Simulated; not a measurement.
# Cd6Te4, PBE: a self-consistent calculation at fixed positions

Program: an electronic-structure code (development build), plane waves with its own PAW datasets. The cell is a known structure type with other elements put in, then strained and with its atoms displaced. It was generated, and needn't be a real material.

## Input

Lengths are in Å, energies in eV and positions fractional. Keys for the starting density, mixing and convergence are left out.

```yaml
crystal:
  lattice:
    - [7.786081, -0.014922, -0.002661]
    - [-0.014922, 7.773327, -0.059744]
    - [-0.001639, -0.036798, 4.775691]
  atoms:
    - { symbol: Cd, position: [0.009348, 0.020821, 0.02241] }
    - { symbol: Cd, position: [0.506445, 0.466612, 0.956615] }
    - { symbol: Cd, position: [0.371204, 0.833396, 0.297045] }
    - { symbol: Cd, position: [0.883548, 0.669721, 0.763091] }
    - { symbol: Cd, position: [0.636199, 0.144001, 0.20859] }
    - { symbol: Cd, position: [0.160463, 0.345637, 0.749654] }
    - { symbol: Te, position: [0.228275, 0.70991, 0.668854] }
    - { symbol: Te, position: [0.757126, 0.807158, 0.290781] }
    - { symbol: Te, position: [0.819818, 0.259403, 0.686064] }
    - { symbol: Te, position: [0.33126, 0.20155, 0.339216] }
kpoints:
  mp_grid: { grid: [3, 3, 4], shift: [0.5, 0.0, 0.0] }
magnetization:
  spin_polarized: false
scf:
  occupations: { method: methfessel_paxton, width: 0.0473 }
  lower_state_search: "off"
hamiltonian:
  pseudopotentials: { kind: paw }
  xc: pbe
basis:
  ecutwfc: 420
```

## Result

- Free energy: -77444.0633 eV per cell, -7744.4063 eV per atom (its zero depends on the PAW datasets)
- Energy extrapolated to zero smearing: -77444.0634 eV per cell
- Valence electrons: 184
- k-points at the start of the run: 19
- Spin: not polarised

Electrons near each atom are the smooth valence density's integral over a sphere (radii in Å: Cd 1.40, Te 1.40). The spheres may overlap, only waves up to 11 Å⁻¹ are summed, and the values aren't ionic charges.

| Atom | Electrons |
|---|---|
| Cd 1 | 18.75 |
| Cd 2 | 18.70 |
| Cd 3 | 18.94 |
| Cd 4 | 18.77 |
| Cd 5 | 18.90 |
| Cd 6 | 18.81 |
| Te 7 | 14.33 |
| Te 8 | 14.17 |
| Te 9 | 14.14 |
| Te 10 | 14.26 |

Long-wave Fourier components of the smooth valence density, as its integral over the cell times exp(-iG·r), in electrons:

| h k l | d, Å | Re | Im |
|---|---|---|---|
| 1 0 0 | 7.786 | 0.40 | -2.49 |
| 0 1 0 | 7.773 | 6.51 | -4.57 |
| 1 -1 0 | 5.511 | 7.15 | 0.04 |
| 1 1 0 | 5.490 | 7.55 | 13.1 |
| 0 0 1 | 4.775 | 12.6 | 3.16 |
| 0 1 -1 | 4.097 | -3.95 | 41.1 |
| 1 0 -1 | 4.072 | -4.17 | -33.4 |
| 1 0 1 | 4.069 | 8.20 | 55.4 |
| 0 1 1 | 4.041 | 1.91 | -58.9 |
| 2 0 0 | 3.893 | -12.5 | 14.9 |
| 0 2 0 | 3.886 | -35.1 | -1.18 |
| 1 -1 1 | 3.628 | 28.6 | 0.68 |
| 1 1 -1 | 3.624 | 25.7 | 3.44 |
| 1 -1 -1 | 3.591 | 35.6 | -8.31 |

This state isn't known to be the ground state.
